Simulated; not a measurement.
# Cu2O8Eu2, r2SCAN: a self-consistent calculation at fixed positions

Program: an electronic-structure code (development build), plane waves with its own PAW datasets. The cell is a known structure type with other elements put in, at an estimated volume. It was generated, and needn't be a real material.

## Input

Lengths are in Å, energies in eV and positions fractional. Keys for the starting density, mixing and convergence are left out.

```yaml
crystal:
  lattice:
    - [5.446491, 0.0, 0.0]
    - [0.0, 5.603158, 0.0]
    - [-0.602053, 0.0, 5.219374]
  atoms:
    - { symbol: Cu, position: [0.25, 0.3069, 0.0], spin: 1.0 }
    - { symbol: Cu, position: [0.75, 0.6931, 0.0], spin: 1.0 }
    - { symbol: O, position: [0.4965, 0.4348, 0.2688] }
    - { symbol: O, position: [0.0035, 0.4348, 0.7312] }
    - { symbol: O, position: [0.5035, 0.5652, 0.7312] }
    - { symbol: O, position: [0.9965, 0.5652, 0.2688] }
    - { symbol: O, position: [0.0997, 0.0868, 0.2534] }
    - { symbol: O, position: [0.4003, 0.0868, 0.7466] }
    - { symbol: O, position: [0.9003, 0.9132, 0.7466] }
    - { symbol: O, position: [0.5997, 0.9132, 0.2534] }
    - { symbol: Eu, position: [0.25, 0.7656, 0.5], spin: -7.0 }
    - { symbol: Eu, position: [0.75, 0.2344, 0.5], spin: -7.0 }
kpoints:
  mp_grid: { grid: [4, 3, 4], shift: [0.0, 0.5, 0.0] }
magnetization:
  spin_polarized: true
scf:
  occupations: { method: fermi_dirac }
hamiltonian:
  pseudopotentials: { kind: paw }
  xc: r2scan
basis:
  ecutwfc: 500
```

## Result

- Free energy: -35362.8068 eV per cell, -2946.9006 eV per atom (its zero depends on the PAW datasets)
- Energy extrapolated to zero smearing: -35362.6672 eV per cell
- Valence electrons: 120
- k-points at the start of the run: 20
- Spin: collinear
- Total spin moment of the cell: about -4.0 μB

Electrons near each atom are the smooth valence density's integral over a sphere (radii in Å: Cu 1.40, O 0.95, Eu 1.40). The spheres may overlap, only waves up to 11 Å⁻¹ are summed, and the values aren't ionic charges. The spin moments are the program's own, from other spheres that don't overlap.

| Atom | Electrons | Spin moment, μB |
|---|---|---|
| Cu 1 | 18.55 | 0.86 |
| Cu 2 | 18.55 | 0.86 |
| O 3 | 5.60 | 0.63 |
| O 4 | 5.60 | 0.63 |
| O 5 | 5.60 | 0.63 |
| O 6 | 5.60 | 0.63 |
| O 7 | 5.45 | 0.88 |
| O 8 | 5.45 | 0.88 |
| O 9 | 5.45 | 0.88 |
| O 10 | 5.45 | 0.88 |
| Eu 11 | 14.96 | -5.71 |
| Eu 12 | 14.96 | -5.71 |

Long-wave Fourier components of the smooth valence density, as its integral over the cell times exp(-iG·r), in electrons:

| h k l | d, Å | Re | Im |
|---|---|---|---|
| 0 1 0 | 5.603 | -10.8 | 0.00 |
| 0 0 1 | 5.219 | 3.95 | 0.00 |
| 1 1 0 | 3.892 | -12.8 | 0.00 |
| 1 -1 0 | 3.892 | 12.8 | 0.00 |
| 0 1 1 | 3.819 | -11.4 | 0.00 |
| 0 1 -1 | 3.819 | -11.4 | 0.00 |
| 1 1 -1 | 3.251 | -47.7 | 0.00 |
| 1 -1 -1 | 3.251 | 47.7 | 0.00 |
| 1 1 1 | 3.004 | -46.3 | 0.00 |
| 1 -1 1 | 3.004 | 46.3 | 0.00 |
| 0 2 0 | 2.802 | -19.2 | 0.00 |
| 2 0 0 | 2.705 | -23.0 | 0.00 |
| 0 0 2 | 2.610 | 12.1 | 0.00 |
| 2 0 -1 | 2.523 | 1.68 | 0.00 |

This state isn't known to be the ground state.
